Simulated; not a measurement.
# K2Nb2Se8Au4, a composed functional +U: a self-consistent calculation at fixed positions

Program: an electronic-structure code (development build), plane waves with its own PAW datasets. The cell is a known structure type with other elements put in, at an estimated volume. It was generated, and needn't be a real material.

## Input

Lengths are in Å, energies in eV and positions fractional. Keys for the starting density, mixing and convergence are left out.

```yaml
crystal:
  lattice:
    - [-7.720922, 0.0, 0.0]
    - [0.0, 0.0, 5.678512]
    - [0.0, 9.486961, 2.839256]
  atoms:
    - { symbol: K, position: [0.75, 0.4585, 0.362] }
    - { symbol: K, position: [0.25, 0.8205, 0.638] }
    - { symbol: Nb, position: [0.75, 0.9982, 0.77926] }
    - { symbol: Nb, position: [0.25, 0.77746, 0.22074] }
    - { symbol: Se, position: [0.75, 0.64814, 0.99196] }
    - { symbol: Se, position: [0.25, 0.6401, 0.00804] }
    - { symbol: Au, position: [0.75, 0.47267, 0.78263] }
    - { symbol: Au, position: [0.25, 0.2553, 0.21737] }
    - { symbol: Se, position: [0.00575, 0.24472, 0.782] }
    - { symbol: Se, position: [0.99425, 0.02672, 0.218] }
    - { symbol: Se, position: [0.49425, 0.24472, 0.782] }
    - { symbol: Se, position: [0.50575, 0.02672, 0.218] }
    - { symbol: Au, position: [0.0, 0.91155, 0.0] }
    - { symbol: Au, position: [0.5, 0.91155, 0.0] }
    - { symbol: Se, position: [0.75, 0.85879, 0.57522] }
    - { symbol: Se, position: [0.25, 0.43401, 0.42478] }
kpoints:
  mp_grid: { grid: [3, 4, 2], shift: [0.0, 0.5, 0.5] }
magnetization:
  spin_polarized: false
scf:
  occupations: { method: fermi_dirac, width: 0.0418 }
  lower_state_search: "off"
hamiltonian:
  pseudopotentials: { kind: paw }
  xc:
    exchange: { pbe: { weight: 1.0, kappa: 1.094, mu: 0.2289 } }
    correlation: lyp
  hubbard: { projectors: atomic, sites: [{ species: Nb, l: d, u_eff: 0.58 }] }
basis:
  ecutwfc: 420
```

## Result

- Free energy: -108661.8794 eV per cell, -6791.3675 eV per atom (its zero depends on the PAW datasets)
- Energy extrapolated to zero smearing: -108661.8794 eV per cell
- Valence electrons: 248
- k-points at the start of the run: 8
- Spin: not polarised

Electrons near each atom are the smooth valence density's integral over a sphere (radii in Å: K 1.40, Nb 1.40, Se 1.40, Au 1.40). The spheres may overlap, only waves up to 11 Å⁻¹ are summed, and the values aren't ionic charges.

| Atom | Electrons |
|---|---|
| K 1 | 7.80 |
| K 2 | 7.80 |
| Nb 3 | 11.74 |
| Nb 4 | 11.74 |
| Se 5 | 15.36 |
| Se 6 | 15.36 |
| Au 7 | 18.24 |
| Au 8 | 18.24 |
| Se 9 | 15.38 |
| Se 10 | 15.38 |
| Se 11 | 15.38 |
| Se 12 | 15.38 |
| Au 13 | 18.24 |
| Au 14 | 18.24 |
| Se 15 | 15.18 |
| Se 16 | 15.18 |

Eigenvalues of the Hubbard occupation matrices (for one spin):

- Nb 3 4d: 0.58 0.60 0.63 0.63 0.63
- Nb 4 4d: 0.58 0.60 0.63 0.63 0.63

Long-wave Fourier components of the smooth valence density, as its integral over the cell times exp(-iG·r), in electrons:

| h k l | d, Å | Re | Im |
|---|---|---|---|
| 0 0 1 | 9.487 | 52.5 | 0.00 |
| 1 0 1 | 5.988 | -54.9 | 0.00 |
| 1 0 -1 | 5.988 | 54.9 | 0.00 |
| 0 1 0 | 5.440 | 26.7 | 7.56 |
| 0 1 1 | 5.440 | 26.7 | 7.56 |
| 0 0 2 | 4.744 | -24.6 | 0.00 |
| 1 1 0 | 4.447 | -12.6 | 6.34 |
| 1 1 1 | 4.447 | 12.6 | -6.34 |
| 1 -1 0 | 4.447 | 12.6 | 6.34 |
| 1 -1 -1 | 4.447 | -12.6 | -6.34 |
| 0 1 2 | 4.225 | 13.2 | 35.5 |
| 0 1 -1 | 4.225 | 13.2 | 35.5 |
| 1 0 2 | 4.042 | -11.1 | 0.00 |
| 1 0 -2 | 4.042 | 11.1 | 0.00 |

This state isn't known to be the ground state.
